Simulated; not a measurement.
# H2Se, r2SCAN: a self-consistent calculation at fixed positions

Program: an electronic-structure code (development build), plane waves with its own PAW datasets. The cell matches entry 1539478 of the Crystallography Open Database, at 1.021 times its volume per atom.

## Input

Lengths are in Å, energies in eV and positions fractional. Keys for the starting density, mixing and convergence are left out.

```yaml
crystal:
  lattice:
    - [0.0, 3.032763, 3.032763]
    - [3.032763, 0.0, 3.032763]
    - [3.032763, 3.032763, 0.0]
  atoms:
    - { symbol: H, position: [0.25, 0.25, 0.25] }
    - { symbol: H, position: [0.75, 0.75, 0.75] }
    - { symbol: Se, position: [0.0, 0.0, 0.0] }
kpoints:
  mp_grid: { grid: [5, 5, 5], shift: [0.0, 0.0, 0.0] }
magnetization:
  spin_polarized: false
scf:
  occupations: { method: fermi_dirac }
  lower_state_search: "off"
hamiltonian:
  pseudopotentials: { kind: paw }
  xc: r2scan
basis:
  ecutwfc: 500
```

## Result

- Free energy: -5505.3635 eV per cell, -1835.1212 eV per atom (its zero depends on the PAW datasets)
- Energy extrapolated to zero smearing: -5505.3300 eV per cell
- Valence electrons: 18
- k-points at the start of the run: 10
- Spin: not polarised

Electrons near each atom are the smooth valence density's integral over a sphere (radii in Å: H 0.66, Se 1.40). The spheres may overlap, only waves up to 11 Å⁻¹ are summed, and the values aren't ionic charges.

| Atom | Electrons |
|---|---|
| H 1 | 0.39 |
| H 2 | 0.39 |
| Se 3 | 14.48 |

Long-wave Fourier components of the smooth valence density, as its integral over the cell times exp(-iG·r), in electrons:

| h k l | d, Å | Re | Im |
|---|---|---|---|
| 0 1 0 | 3.502 | 11.8 | 0.00 |
| 1 0 0 | 3.502 | 11.8 | 0.00 |
| 1 1 1 | 3.502 | 11.8 | 0.00 |
| 0 0 1 | 3.502 | 11.8 | 0.00 |
| 0 1 1 | 3.033 | 9.75 | 0.00 |
| 1 0 1 | 3.033 | 9.75 | 0.00 |
| 1 1 0 | 3.033 | 9.75 | 0.00 |
| 1 1 2 | 2.144 | 8.93 | 0.00 |
| 1 -1 0 | 2.144 | 8.93 | 0.00 |
| 0 1 -1 | 2.144 | 8.93 | 0.00 |
| 1 0 -1 | 2.144 | 8.93 | 0.00 |
| 1 2 1 | 2.144 | 8.93 | 0.00 |
| 2 1 1 | 2.144 | 8.93 | 0.00 |
| 0 1 2 | 1.829 | 7.09 | 0.00 |

This state isn't known to be the ground state.
